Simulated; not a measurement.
# Br8SbI3, a composed functional: a self-consistent calculation at fixed positions

Program: an electronic-structure code (development build), plane waves with its own PAW datasets. The cell is a known structure type with other elements put in, at an estimated volume, with no exact symmetry. It was generated, and needn't be a real material.

## Input

Lengths are in Å, energies in eV and positions fractional. Keys for the starting density, mixing and convergence are left out.

```yaml
crystal:
  lattice:
    - [7.2162155, -0.20574555, -0.05620103]
    - [0.85592248, 7.21120571, -0.20970752]
    - [0.92616536, -0.16709659, 7.60651284]
  atoms:
    - { symbol: Br, position: [0.482635, 0.230668, 0.908438] }
    - { symbol: Br, position: [0.523425, 0.741106, 0.076914] }
    - { symbol: Br, position: [0.822681, 0.179054, 0.456275] }
    - { symbol: Br, position: [0.159211, 0.76228, 0.493524] }
    - { symbol: Br, position: [0.736442, 0.684246, 0.43594] }
    - { symbol: Br, position: [0.257857, 0.29256, 0.578459] }
    - { symbol: Sb, position: [0.98966, 0.483809, 0.518897] }
    - { symbol: I, position: [0.967136, 0.005127, 0.003233] }
    - { symbol: I, position: [0.677153, 0.178133, 0.131896] }
    - { symbol: I, position: [0.33803, 0.775421, 0.839503] }
    - { symbol: Br, position: [0.129519, 0.467572, 0.191072] }
    - { symbol: Br, position: [0.872563, 0.553643, 0.779825] }
kpoints:
  mp_grid: { grid: [3, 3, 3], shift: [0.0, 0.5, 0.5] }
magnetization:
  spin_polarized: false
scf:
  occupations: { method: fermi_dirac }
  lower_state_search: "off"
hamiltonian:
  pseudopotentials: { kind: paw }
  xc: { exchange: b88, correlation: pbe }
basis:
  ecutwfc: 420
```

## Result

- Free energy: -51466.1371 eV per cell, -4288.8448 eV per atom (its zero depends on the PAW datasets)
- Energy extrapolated to zero smearing: -51466.1363 eV per cell
- Valence electrons: 122
- k-points at the start of the run: 14
- Spin: not polarised

Electrons near each atom are the smooth valence density's integral over a sphere (radii in Å: Br 1.40, Sb 1.40, I 1.40). The spheres may overlap, only waves up to 11 Å⁻¹ are summed, and the values aren't ionic charges.

| Atom | Electrons |
|---|---|
| Br 1 | 6.16 |
| Br 2 | 6.14 |
| Br 3 | 6.09 |
| Br 4 | 6.16 |
| Br 5 | 6.20 |
| Br 6 | 6.18 |
| Sb 7 | 13.70 |
| I 8 | 15.19 |
| I 9 | 15.26 |
| I 10 | 15.09 |
| Br 11 | 6.10 |
| Br 12 | 6.47 |

Long-wave Fourier components of the smooth valence density, as its integral over the cell times exp(-iG·r), in electrons:

| h k l | d, Å | Re | Im |
|---|---|---|---|
| 0 0 1 | 7.606 | 11.5 | 2.30 |
| 0 1 0 | 7.228 | -1.09 | 0.70 |
| 1 0 0 | 7.141 | 15.0 | 5.02 |
| 1 0 1 | 5.541 | 0.38 | 1.82 |
| 0 1 -1 | 5.366 | 44.4 | 3.41 |
| 1 1 0 | 5.338 | 10.6 | 4.37 |
| 0 1 1 | 5.121 | 14.1 | -4.98 |
| 1 0 -1 | 4.925 | -34.6 | 4.73 |
| 1 -1 0 | 4.856 | -25.5 | 8.83 |
| 1 1 1 | 4.483 | 43.5 | 3.47 |
| 1 -1 1 | 4.316 | 14.2 | 4.84 |
| 1 1 -1 | 4.264 | 16.2 | 7.03 |
| 1 -1 -1 | 3.901 | -0.70 | 6.43 |
| 0 0 2 | 3.803 | 25.3 | -3.01 |

This state isn't known to be the ground state.
